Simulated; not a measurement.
# YPd2Si2, a composed functional: a self-consistent calculation at fixed positions

Program: an electronic-structure code (development build), plane waves with its own PAW datasets. The cell is a known structure type with other elements put in, then strained and with its atoms displaced. It was generated, and needn't be a real material.

## Input

Lengths are in Å, energies in eV and positions fractional. Keys for the starting density, mixing and convergence are left out.

```yaml
crystal:
  lattice:
    - [-0.056695, 4.287626, -0.000351]
    - [4.199547, -0.056695, -0.102528]
    - [2.189647, 2.11587, -5.041025]
  atoms:
    - { symbol: "Y", position: [0.970787, 0.981147, 0.048379] }
    - { symbol: Pd, position: [0.74171, 0.303352, 0.465056] }
    - { symbol: Pd, position: [0.21316, 0.740383, 0.539266] }
    - { symbol: Si, position: [0.36906, 0.338041, 0.261889] }
    - { symbol: Si, position: [0.638441, 0.607604, 0.761332] }
kpoints:
  mp_grid: { grid: [5, 5, 4], shift: [0.0, 0.5, 0.0] }
magnetization:
  spin_polarized: false
scf:
  occupations: { method: cold, width: 0.0557 }
  lower_state_search: "off"
hamiltonian:
  pseudopotentials: { kind: paw }
  xc: { exchange: pbe, correlation: lyp }
basis:
  ecutwfc: 420
```

## Result

- Free energy: -19063.9279 eV per cell, -3812.7856 eV per atom (its zero depends on the PAW datasets)
- Energy extrapolated to zero smearing: -19063.9278 eV per cell
- Valence electrons: 55
- k-points at the start of the run: 51
- Spin: not polarised

Electrons near each atom are the smooth valence density's integral over a sphere (radii in Å: Y 1.40, Pd 1.40, Si 1.40). The spheres may overlap, only waves up to 11 Å⁻¹ are summed, and the values aren't ionic charges.

| Atom | Electrons |
|---|---|
| Y 1 | 8.83 |
| Pd 2 | 17.59 |
| Pd 3 | 17.60 |
| Si 4 | 3.75 |
| Si 5 | 3.60 |

Long-wave Fourier components of the smooth valence density, as its integral over the cell times exp(-iG·r), in electrons:

| h k l | d, Å | Re | Im |
|---|---|---|---|
| 0 0 1 | 4.985 | -22.0 | -2.03 |
| 1 0 1 | 3.940 | 7.80 | -0.03 |
| 1 0 0 | 3.936 | 6.58 | 1.66 |
| 0 1 1 | 3.935 | 2.78 | -1.40 |
| 0 1 0 | 3.802 | -1.19 | 1.11 |
| 1 -1 0 | 3.039 | -15.1 | -6.65 |
| 1 1 1 | 2.959 | -15.9 | 0.37 |
| 0 1 2 | 2.668 | 10.5 | -3.03 |
| 1 -1 -1 | 2.635 | 23.9 | 7.62 |
| 1 0 2 | 2.628 | -2.71 | -2.88 |
| 1 0 -1 | 2.625 | -1.63 | 1.10 |
| 1 1 2 | 2.584 | 24.3 | -1.75 |
| 1 -1 1 | 2.557 | 22.4 | 4.04 |
| 0 1 -1 | 2.546 | 13.0 | 0.89 |

This state isn't known to be the ground state.
